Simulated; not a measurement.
# OsCaBa2O6, PBE +U: a self-consistent calculation at fixed positions

Program: an electronic-structure code (development build), plane waves with its own PAW datasets. The cell is a known structure type with other elements put in, at an estimated volume. It was generated, and needn't be a real material.

## Input

Lengths are in Å, energies in eV and positions fractional. Keys for the starting density, mixing and convergence are left out.

```yaml
crystal:
  lattice:
    - [0.0, 4.24366585, 4.24366585]
    - [4.24366585, 0.0, 4.24366585]
    - [4.24366585, 4.24366585, 0.0]
  atoms:
    - { symbol: Os, position: [0.0, 0.0, 0.0], spin: 2.0 }
    - { symbol: Ca, position: [0.5, 0.5, 0.5] }
    - { symbol: Ba, position: [0.25, 0.25, 0.25] }
    - { symbol: Ba, position: [0.75, 0.75, 0.75] }
    - { symbol: O, position: [0.768635666, 0.231364334, 0.231364334] }
    - { symbol: O, position: [0.231364334, 0.768635666, 0.768635666] }
    - { symbol: O, position: [0.231364334, 0.768635666, 0.231364334] }
    - { symbol: O, position: [0.768635666, 0.231364334, 0.768635666] }
    - { symbol: O, position: [0.231364334, 0.231364334, 0.768635666] }
    - { symbol: O, position: [0.768635666, 0.768635666, 0.231364334] }
kpoints:
  mp_grid: { grid: [4, 4, 4], shift: [0.0, 0.0, 0.0] }
magnetization:
  spin_polarized: true
scf:
  occupations: { method: gaussian, width: 0.017 }
hamiltonian:
  pseudopotentials: { kind: paw }
  xc: pbe
  hubbard:
    projectors: all-electron-ortho-atomic
    sites: [{ species: Os, l: d, u_eff: 2.07 }]
basis:
  ecutwfc: 420
```

## Result

- Free energy: -28510.9405 eV per cell, -2851.0940 eV per atom (its zero depends on the PAW datasets)
- Energy extrapolated to zero smearing: -28510.9397 eV per cell
- Valence electrons: 82
- k-points at the start of the run: 8
- Spin: collinear
- Total spin moment of the cell: about 2.0 μB

Electrons near each atom are the smooth valence density's integral over a sphere (radii in Å: Os 1.40, Ca 1.40, Ba 1.40, O 0.95). The spheres may overlap, only waves up to 11 Å⁻¹ are summed, and the values aren't ionic charges. The spin moments are the program's own, from other spheres that don't overlap.

| Atom | Electrons | Spin moment, μB |
|---|---|---|
| Os 1 | 15.44 | 0.96 |
| Ca 2 | 8.78 | 0.01 |
| Ba 3 | 7.34 | 0.01 |
| Ba 4 | 7.34 | 0.01 |
| O 5 | 5.66 | 0.06 |
| O 6 | 5.66 | 0.06 |
| O 7 | 5.66 | 0.06 |
| O 8 | 5.66 | 0.06 |
| O 9 | 5.66 | 0.06 |
| O 10 | 5.66 | 0.06 |

Eigenvalues of the Hubbard occupation matrices (spin up; spin down):

- Os 1 5d: 0.48 0.48 0.86 0.86 0.86; 0.42 0.42 0.42 0.45 0.45

Long-wave Fourier components of the smooth valence density, as its integral over the cell times exp(-iG·r), in electrons:

| h k l | d, Å | Re | Im |
|---|---|---|---|
| 0 0 1 | 4.900 | 8.51 | 0.00 |
| 0 1 0 | 4.900 | 8.51 | 0.00 |
| 1 0 0 | 4.900 | 8.51 | 0.00 |
| 1 1 1 | 4.900 | 8.51 | 0.00 |
| 0 1 1 | 4.244 | 18.4 | 0.00 |
| 1 0 1 | 4.244 | 18.4 | 0.00 |
| 1 1 0 | 4.244 | 18.4 | 0.00 |
| 0 1 -1 | 3.001 | 12.7 | 0.00 |
| 1 0 -1 | 3.001 | 12.7 | 0.00 |
| 1 1 2 | 3.001 | 12.7 | 0.00 |
| 1 -1 0 | 3.001 | 12.7 | 0.00 |
| 1 2 1 | 3.001 | 12.7 | 0.00 |
| 2 1 1 | 3.001 | 12.7 | 0.00 |
| 0 1 2 | 2.559 | 1.58 | 0.00 |

This state isn't known to be the ground state.
